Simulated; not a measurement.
# TeClS3Cu3, LDA with spin-orbit coupling: a self-consistent calculation at fixed positions

Program: an electronic-structure code (development build), plane waves with its own PAW datasets. The cell is a crystal's, with a point defect. It was generated, and needn't be a real material.

## Input

Lengths are in Å, energies in eV and positions fractional. Keys for the starting density, mixing and convergence are left out.

```yaml
crystal:
  lattice:
    - [3.54744, 2.2158, 3.248792]
    - [-3.857537, 2.154702, 3.615432]
    - [-0.207961, -4.069932, 3.247892]
  atoms:
    - { symbol: Te, position: [0.284219, 0.227797, 0.286854] }
    - { symbol: Cl, position: [0.526693, 0.511323, 0.571249] }
    - { symbol: S, position: [0.0052, 0.487184, 0.049948] }
    - { symbol: S, position: [0.986771, 0.946229, 0.489123] }
    - { symbol: Cu, position: [0.470574, 0.9755, 0.958275] }
    - { symbol: Cu, position: [0.731231, 0.202593, 0.773466] }
    - { symbol: S, position: [0.72511, 0.766205, 0.186865] }
    - { symbol: Cu, position: [0.199462, 0.737472, 0.751695] }
kpoints:
  mp_grid: { grid: [4, 3, 4], shift: [0.0, 0.0, 0.5] }
magnetization:
  noncollinear: true
  spin_orbit: true
scf:
  occupations: { method: gaussian, width: 0.0244 }
hamiltonian:
  pseudopotentials: { kind: paw_fr }
  xc: lda
basis:
  ecutwfc: 420
```

## Result

- Free energy: -30147.5526 eV per cell, -3768.4441 eV per atom (its zero depends on the PAW datasets)
- Energy extrapolated to zero smearing: -30147.5518 eV per cell
- Valence electrons: 98
- k-points at the start of the run: 24
- Spin: spinor wavefunctions, with every site's spin moment under 0.01 μB

Electrons near each atom are the smooth valence density's integral over a sphere (radii in Å: Te 1.40, Cl 1.28, S 1.32, Cu 1.40). The spheres may overlap, only waves up to 11 Å⁻¹ are summed, and the values aren't ionic charges.

| Atom | Electrons |
|---|---|
| Te 1 | 14.22 |
| Cl 2 | 6.33 |
| S 3 | 5.48 |
| S 4 | 5.52 |
| Cu 5 | 19.08 |
| Cu 6 | 18.69 |
| S 7 | 5.46 |
| Cu 8 | 19.00 |

Long-wave Fourier components of the smooth valence density, as its integral over the cell times exp(-iG·r), in electrons:

| h k l | d, Å | Re | Im |
|---|---|---|---|
| 0 1 0 | 5.640 | 17.4 | -3.52 |
| 1 0 0 | 5.272 | -13.5 | -9.47 |
| 0 0 1 | 5.168 | 12.9 | 22.6 |
| 0 1 1 | 4.072 | 3.87 | 7.07 |
| 1 1 0 | 4.039 | 3.64 | 8.34 |
| 1 0 1 | 3.723 | -18.5 | 0.74 |
| 1 -1 0 | 3.688 | -28.7 | -5.19 |
| 1 0 -1 | 3.659 | -3.77 | 3.38 |
| 0 1 -1 | 3.594 | 21.8 | -2.13 |
| 1 1 1 | 3.353 | -29.3 | 34.5 |
| 1 -1 -1 | 3.106 | -24.7 | 43.7 |
| 1 1 -1 | 3.035 | -8.73 | -41.2 |
| 1 -1 1 | 2.908 | -26.0 | -37.8 |
| 0 2 0 | 2.820 | -15.8 | -6.43 |

This state isn't known to be the ground state.
